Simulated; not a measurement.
# Si2Ho, PBE: a self-consistent calculation at fixed positions

Program: an electronic-structure code (development build), plane waves with its own PAW datasets. The cell is a known structure type with other elements put in, at an estimated volume. It was generated, and needn't be a real material.

## Input

Lengths are in Å, energies in eV and positions fractional. Keys for the starting density, mixing and convergence are left out.

```yaml
crystal:
  lattice:
    - [1.461626, 2.531502, 0.0]
    - [1.461626, -2.531502, 0.0]
    - [0.0, 0.0, -6.855606]
  atoms:
    - { symbol: Si, position: [0.5, 0.0, 0.66] }
    - { symbol: Si, position: [0.0, 0.5, 0.34] }
    - { symbol: Ho, position: [0.0, 0.0, 0.0] }
kpoints:
  mp_grid: { grid: [7, 7, 3], shift: [0.0, 0.0, 0.0] }
magnetization:
  spin_polarized: false
scf:
  occupations: { method: fermi_dirac }
  lower_state_search: "off"
hamiltonian:
  pseudopotentials: { kind: paw }
  xc: pbe
basis:
  ecutwfc: 420
```

## Result

- Free energy: -12587.8144 eV per cell, -4195.9381 eV per atom (its zero depends on the PAW datasets)
- Energy extrapolated to zero smearing: -12587.5743 eV per cell
- Valence electrons: 29
- k-points at the start of the run: 32
- Spin: not polarised

Electrons near each atom are the smooth valence density's integral over a sphere (radii in Å: Si 1.40, Ho 1.40). The spheres may overlap, only waves up to 11 Å⁻¹ are summed, and the values aren't ionic charges.

| Atom | Electrons |
|---|---|
| Si 1 | 3.26 |
| Si 2 | 3.26 |
| Ho 3 | 19.50 |

Long-wave Fourier components of the smooth valence density, as its integral over the cell times exp(-iG·r), in electrons:

| h k l | d, Å | Re | Im |
|---|---|---|---|
| 0 0 1 | 6.856 | 15.7 | 0.00 |
| 0 0 2 | 3.428 | 13.5 | 0.00 |
| 0 1 0 | 2.532 | 11.9 | 0.00 |
| 1 0 0 | 2.532 | 11.9 | 0.00 |
| 1 -1 0 | 2.531 | 10.8 | 0.00 |
| 0 1 1 | 2.375 | 11.2 | 0.68 |
| 0 1 -1 | 2.375 | 11.2 | -0.68 |
| 1 0 1 | 2.375 | 11.2 | -0.68 |
| 1 0 -1 | 2.375 | 11.2 | 0.68 |
| 1 -1 1 | 2.375 | 11.6 | 0.00 |
| 1 -1 -1 | 2.375 | 11.6 | 0.00 |
| 0 0 3 | 2.285 | 11.2 | 0.00 |
| 0 1 2 | 2.036 | 9.55 | -0.01 |
| 0 1 -2 | 2.036 | 9.55 | 0.01 |

This state isn't known to be the ground state.
